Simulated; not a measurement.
# S4InPGe, r2SCAN: a self-consistent calculation at fixed positions

Program: an electronic-structure code (development build), plane waves with its own PAW datasets. The cell is a crystal's, with a point defect. It was generated, and needn't be a real material.

## Input

Lengths are in Å, energies in eV and positions fractional. Keys for the starting density, mixing and convergence are left out.

```yaml
crystal:
  lattice:
    - [0.053947, 6.086456, 0.063042]
    - [6.119726, 0.053947, 0.065006]
    - [3.034478, 3.019425, -4.770327]
  atoms:
    - { symbol: S, position: [0.380311, 0.438421, 0.736557] }
    - { symbol: S, position: [0.57024, 0.112097, 0.251685] }
    - { symbol: S, position: [0.896458, 0.834388, 0.73476] }
    - { symbol: S, position: [0.18211, 0.641163, 0.245922] }
    - { symbol: In, position: [0.995735, 0.99381, 0.010765] }
    - { symbol: P, position: [0.254242, 0.755564, 0.487306] }
    - { symbol: Ge, position: [0.82097, 0.271387, 0.404968] }
kpoints:
  mp_grid: { grid: [4, 4, 4], shift: [0.5, 0.5, 0.5] }
magnetization:
  spin_polarized: false
scf:
  occupations: { method: fermi_dirac }
  lower_state_search: "off"
hamiltonian:
  pseudopotentials: { kind: paw }
  xc: r2scan
total_charge: -2
basis:
  ecutwfc: 500
```

## Result

- Free energy: -14284.9784 eV per cell, -2040.7112 eV per atom (its zero depends on the PAW datasets)
- Energy extrapolated to zero smearing: -14284.9052 eV per cell
- Valence electrons: 58
- k-points at the start of the run: 32
- Spin: not polarised

Electrons near each atom are the smooth valence density's integral over a sphere (radii in Å: S 1.32, In 1.40, P 1.39, Ge 1.40). The spheres may overlap, only waves up to 11 Å⁻¹ are summed, and the values aren't ionic charges.

| Atom | Electrons |
|---|---|
| S 1 | 5.33 |
| S 2 | 5.43 |
| S 3 | 5.39 |
| S 4 | 5.47 |
| In 5 | 11.52 |
| P 6 | 4.89 |
| Ge 7 | 12.68 |

Long-wave Fourier components of the smooth valence density, as its integral over the cell times exp(-iG·r), in electrons:

| h k l | d, Å | Re | Im |
|---|---|---|---|
| 0 1 0 | 5.220 | 7.59 | -5.35 |
| 1 0 0 | 5.198 | 13.5 | 5.14 |
| 0 1 1 | 5.121 | 3.58 | 4.39 |
| 1 0 1 | 5.102 | 10.2 | -6.55 |
| 0 0 1 | 4.833 | -3.54 | -7.57 |
| 1 1 1 | 4.352 | -5.00 | 0.16 |
| 1 -1 0 | 4.277 | -4.34 | 3.24 |
| 1 1 0 | 3.283 | 19.5 | 6.11 |
| 1 -1 1 | 3.204 | 18.9 | 13.6 |
| 1 -1 -1 | 3.202 | 15.4 | -18.5 |
| 1 1 2 | 3.187 | 18.0 | -5.63 |
| 0 2 1 | 3.059 | 9.04 | 3.52 |
| 2 0 1 | 3.042 | 9.20 | -2.48 |
| 0 1 -1 | 2.876 | 14.2 | 7.55 |

This state isn't known to be the ground state.
